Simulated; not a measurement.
# Sn2Te4, PBE: a self-consistent calculation at fixed positions

Program: an electronic-structure code (development build), plane waves with its own PAW datasets. The cell is a known structure type with other elements put in, then strained and with its atoms displaced. It was generated, and needn't be a real material.

## Input

Lengths are in Å, energies in eV and positions fractional. Keys for the starting density, mixing and convergence are left out.

```yaml
crystal:
  lattice:
    - [6.685772, 0.167498, 0.030645]
    - [0.167498, 6.710645, -0.081517]
    - [0.020946, -0.055718, 4.49406]
  atoms:
    - { symbol: Sn, position: [0.003918, 0.009738, 0.995146] }
    - { symbol: Sn, position: [0.506043, 0.502728, 0.509623] }
    - { symbol: Te, position: [0.308409, 0.300252, 0.011867] }
    - { symbol: Te, position: [0.20024, 0.808839, 0.49578] }
    - { symbol: Te, position: [0.691624, 0.697998, 0.996784] }
    - { symbol: Te, position: [0.811366, 0.203731, 0.513201] }
kpoints:
  mp_grid: { grid: [3, 3, 4], shift: [0.0, 0.5, 0.0] }
magnetization:
  spin_polarized: false
scf:
  occupations: { method: fermi_dirac }
  lower_state_search: "off"
hamiltonian:
  pseudopotentials: { kind: paw }
  xc: pbe
basis:
  ecutwfc: 420
```

## Result

- Free energy: -39967.4315 eV per cell, -6661.2386 eV per atom (its zero depends on the PAW datasets)
- Energy extrapolated to zero smearing: -39967.3512 eV per cell
- Valence electrons: 92
- k-points at the start of the run: 19
- Spin: not polarised

Electrons near each atom are the smooth valence density's integral over a sphere (radii in Å: Sn 1.40, Te 1.40). The spheres may overlap, only waves up to 11 Å⁻¹ are summed, and the values aren't ionic charges.

| Atom | Electrons |
|---|---|
| Sn 1 | 12.20 |
| Sn 2 | 12.21 |
| Te 3 | 14.07 |
| Te 4 | 14.11 |
| Te 5 | 14.07 |
| Te 6 | 14.13 |

Long-wave Fourier components of the smooth valence density, as its integral over the cell times exp(-iG·r), in electrons:

| h k l | d, Å | Re | Im |
|---|---|---|---|
| 0 1 0 | 6.703 | 0.20 | -0.95 |
| 1 0 0 | 6.679 | -0.48 | -0.20 |
| 1 1 0 | 4.855 | 27.3 | -3.56 |
| 1 -1 0 | 4.617 | 26.7 | -0.03 |
| 0 0 1 | 4.493 | 0.04 | 0.98 |
| 0 1 -1 | 3.776 | 4.69 | -0.56 |
| 1 0 1 | 3.746 | 1.35 | -0.07 |
| 1 0 -1 | 3.711 | 5.58 | -0.44 |
| 0 1 1 | 3.690 | 4.94 | -0.44 |
| 0 2 0 | 3.351 | -14.8 | -0.30 |
| 2 0 0 | 3.340 | -13.0 | 0.03 |
| 1 1 -1 | 3.315 | -36.7 | -0.64 |
| 1 1 1 | 3.280 | -35.0 | 2.94 |
| 1 -1 1 | 3.260 | 34.9 | 0.25 |

This state isn't known to be the ground state.
